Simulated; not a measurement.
# O6NdNbBa2, PBE: a self-consistent calculation at fixed positions

Program: an electronic-structure code (development build), plane waves with its own PAW datasets. The cell is strained, with displaced atoms. It was generated, and needn't be a real material.

## Input

Lengths are in Å, energies in eV and positions fractional. Keys for the starting density, mixing and convergence are left out.

```yaml
crystal:
  lattice:
    - [3.003794, 3.001012, 4.211935]
    - [3.026657, -3.070671, 4.245028]
    - [3.051117, 3.04768, -4.264498]
  atoms:
    - { symbol: O, position: [0.276729, 0.9398, 0.140688] }
    - { symbol: O, position: [0.230807, 0.534896, 0.809397] }
    - { symbol: O, position: [0.686503, 0.051841, 0.801507] }
    - { symbol: O, position: [0.776612, 0.509151, 0.218498] }
    - { symbol: Nd, position: [0.038689, 0.463825, 0.497003] }
    - { symbol: O, position: [0.228349, 0.553102, 0.304966] }
    - { symbol: O, position: [0.698743, 0.483875, 0.763226] }
    - { symbol: Nb, position: [0.527554, 0.483508, 0.000105] }
    - { symbol: Ba, position: [0.725393, 0.010472, 0.203237] }
    - { symbol: Ba, position: [0.246762, 0.051917, 0.748414] }
kpoints:
  mp_grid: { grid: [4, 4, 4], shift: [0.0, 0.5, 0.0] }
magnetization:
  spin_polarized: false
scf:
  occupations: { method: fermi_dirac }
  lower_state_search: "off"
hamiltonian:
  pseudopotentials: { kind: paw }
  xc: pbe
basis:
  ecutwfc: 420
```

## Result

- Free energy: -27198.3346 eV per cell, -2719.8335 eV per atom (its zero depends on the PAW datasets)
- Energy extrapolated to zero smearing: -27198.0156 eV per cell
- Valence electrons: 83
- k-points at the start of the run: 32
- Spin: not polarised

Electrons near each atom are the smooth valence density's integral over a sphere (radii in Å: O 0.95, Nd 1.40, Nb 1.40, Ba 1.40). The spheres may overlap, only waves up to 11 Å⁻¹ are summed, and the values aren't ionic charges.

| Atom | Electrons |
|---|---|
| O 1 | 5.68 |
| O 2 | 5.70 |
| O 3 | 5.74 |
| O 4 | 5.68 |
| Nd 5 | 11.90 |
| O 6 | 5.70 |
| O 7 | 5.81 |
| Nb 8 | 12.36 |
| Ba 9 | 7.39 |
| Ba 10 | 7.40 |

Long-wave Fourier components of the smooth valence density, as its integral over the cell times exp(-iG·r), in electrons:

| h k l | d, Å | Re | Im |
|---|---|---|---|
| 0 1 -1 | 4.962 | -1.08 | 0.81 |
| 0 0 1 | 4.960 | 8.33 | 1.03 |
| 1 1 0 | 4.918 | 0.43 | 0.39 |
| 1 0 0 | 4.910 | -2.98 | -1.59 |
| 0 1 0 | 4.312 | -17.9 | -2.28 |
| 1 0 1 | 4.279 | -17.0 | 1.86 |
| 1 1 -1 | 4.238 | 17.1 | -2.58 |
| 1 1 1 | 3.039 | 12.3 | -1.26 |
| 1 -1 1 | 3.036 | 9.95 | -3.40 |
| 0 1 -2 | 3.032 | -9.40 | 6.91 |
| 1 2 -1 | 3.025 | -10.6 | 4.97 |
| 1 0 -1 | 3.020 | -13.6 | 6.31 |
| 2 1 0 | 2.990 | -11.4 | 2.36 |
| 0 2 -1 | 2.598 | 1.96 | -0.86 |

This state isn't known to be the ground state.
